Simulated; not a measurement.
# Sn2Pt2, a composed functional: a self-consistent calculation at fixed positions

Program: an electronic-structure code (development build), plane waves with its own PAW datasets. The cell is a known structure type with other elements put in, at an estimated volume. It was generated, and needn't be a real material.

## Input

Lengths are in Å, energies in eV and positions fractional. Keys for the starting density, mixing and convergence are left out.

```yaml
crystal:
  lattice:
    - [3.729765, 0.0, 0.0]
    - [-1.864882, 3.230073, 0.0]
    - [0.0, 0.0, 6.010062]
  atoms:
    - { symbol: Sn, position: [0.33333, 0.66667, 0.0] }
    - { symbol: Sn, position: [0.66666, 0.33333, 0.5] }
    - { symbol: Pt, position: [0.33333, 0.66667, 0.385] }
    - { symbol: Pt, position: [0.66666, 0.33333, 0.885] }
kpoints:
  mp_grid: { grid: [6, 6, 3], shift: [0.0, 0.0, 0.0] }
magnetization:
  spin_polarized: false
scf:
  occupations: { method: fermi_dirac, width: 0.0136 }
  lower_state_search: "off"
hamiltonian:
  pseudopotentials: { kind: paw }
  xc: { exchange: slater, correlation: pbe }
basis:
  ecutwfc: 420
```

## Result

- Free energy: -35948.3161 eV per cell, -8987.0790 eV per atom (its zero depends on the PAW datasets)
- Energy extrapolated to zero smearing: -35948.3142 eV per cell
- Valence electrons: 64
- k-points at the start of the run: 14
- Spin: not polarised

Electrons near each atom are the smooth valence density's integral over a sphere (radii in Å: Sn 1.40, Pt 1.40). The spheres may overlap, only waves up to 11 Å⁻¹ are summed, and the values aren't ionic charges.

| Atom | Electrons |
|---|---|
| Sn 1 | 13.51 |
| Sn 2 | 13.51 |
| Pt 3 | 17.90 |
| Pt 4 | 17.90 |

Long-wave Fourier components of the smooth valence density, as its integral over the cell times exp(-iG·r), in electrons:

| h k l | d, Å | Re | Im |
|---|---|---|---|
| 0 1 0 | 3.230 | -20.2 | 0.00 |
| 1 0 0 | 3.230 | -20.2 | 0.00 |
| 1 -1 0 | 3.230 | -20.2 | 0.00 |
| 0 0 2 | 3.005 | 19.0 | 21.5 |
| 0 1 1 | 2.845 | 11.8 | 0.01 |
| 0 1 -1 | 2.845 | -11.8 | 0.01 |
| 1 0 1 | 2.845 | -11.8 | -0.01 |
| 1 0 -1 | 2.845 | 11.8 | -0.01 |
| 1 -1 1 | 2.845 | 11.8 | 0.01 |
| 1 -1 -1 | 2.845 | -11.8 | 0.01 |
| 0 1 2 | 2.200 | -6.84 | -7.40 |
| 0 1 -2 | 2.200 | -6.84 | 7.40 |
| 1 0 2 | 2.200 | -6.84 | -7.40 |
| 1 0 -2 | 2.200 | -6.84 | 7.40 |

This state isn't known to be the ground state.
